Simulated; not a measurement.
# Sr2InTaO6, a composed functional: a self-consistent calculation at fixed positions

Program: an electronic-structure code (development build), plane waves with its own PAW datasets. The cell is a slab in vacuum. It was generated, and needn't be a real material.

## Input

Lengths are in Å, energies in eV and positions fractional. Keys for the starting density, mixing and convergence are left out.

```yaml
crystal:
  lattice:
    - [5.808797, 0.0, 0.0]
    - [3.046836, -4.84838, 0.0]
    - [0.0, 0.0, 20.73985859]
  atoms:
    - { symbol: Sr, position: [0.60905, 0.633171, 0.46786227] }
    - { symbol: Sr, position: [0.898293, 0.981307, 0.58374578] }
    - { symbol: In, position: [0.95103, 0.960477, 0.40983886] }
    - { symbol: Ta, position: [0.246665, 0.309546, 0.52637853] }
    - { symbol: O, position: [0.111091, 0.611512, 0.4703567] }
    - { symbol: O, position: [0.389657, 0.00407, 0.58117325] }
    - { symbol: O, position: [0.150157, 0.126069, 0.46249474] }
    - { symbol: O, position: [0.884483, 0.467923, 0.57524601] }
    - { symbol: O, position: [0.353928, 0.504629, 0.59016114] }
    - { symbol: O, position: [0.610304, 0.160575, 0.47110338] }
kpoints:
  mp_grid: { grid: [4, 4, 1], shift: [0.5, 0.0, 0.0] }
magnetization:
  spin_polarized: false
scf:
  occupations: { method: fermi_dirac }
  lower_state_search: "off"
hamiltonian:
  pseudopotentials: { kind: paw }
  xc: { exchange: { rpbe: 0.61, slater: 0.39 }, correlation: pbe }
efield:
  axis: 3
  dipole_correction: true
basis:
  ecutwfc: 420
```

## Result

- Free energy: -25689.3429 eV per cell, -2568.9343 eV per atom (its zero depends on the PAW datasets)
- Energy extrapolated to zero smearing: -25689.2200 eV per cell
- Valence electrons: 82
- k-points at the start of the run: 8
- Spin: not polarised

Electrons near each atom are the smooth valence density's integral over a sphere (radii in Å: Sr 1.40, In 1.40, Ta 1.40, O 0.95). The spheres may overlap, only waves up to 11 Å⁻¹ are summed, and the values aren't ionic charges.

| Atom | Electrons |
|---|---|
| Sr 1 | 7.99 |
| Sr 2 | 7.94 |
| In 3 | 11.58 |
| Ta 4 | 12.16 |
| O 5 | 5.74 |
| O 6 | 5.61 |
| O 7 | 5.69 |
| O 8 | 5.53 |
| O 9 | 5.51 |
| O 10 | 5.63 |

Long-wave Fourier components of the smooth valence density, as the integral over the cell of the density times exp(-iG·r), in electrons:

| h k l | d, Å | Re | Im |
|---|---|---|---|
| 0 0 1 | 20.740 | -74.6 | 3.52 |
| 0 0 2 | 10.370 | 54.9 | -5.56 |
| 0 0 3 | 6.913 | -29.6 | 5.03 |
| 0 0 4 | 5.185 | 6.09 | -1.64 |
| 1 1 0 | 5.047 | -0.22 | 8.45 |
| 1 0 0 | 4.918 | 9.79 | -6.70 |
| 1 1 1 | 4.904 | 2.55 | -12.4 |
| 1 1 -1 | 4.904 | 0.91 | -2.01 |
| 0 1 0 | 4.848 | 5.70 | -6.55 |
| 1 0 1 | 4.785 | -4.75 | 2.55 |
| 1 0 -1 | 4.785 | -11.4 | 10.9 |
| 0 1 1 | 4.721 | -1.37 | 1.70 |
| 0 1 -1 | 4.721 | -6.71 | 11.7 |
| 1 1 2 | 4.538 | -6.78 | 13.0 |

This state isn't known to be the ground state.
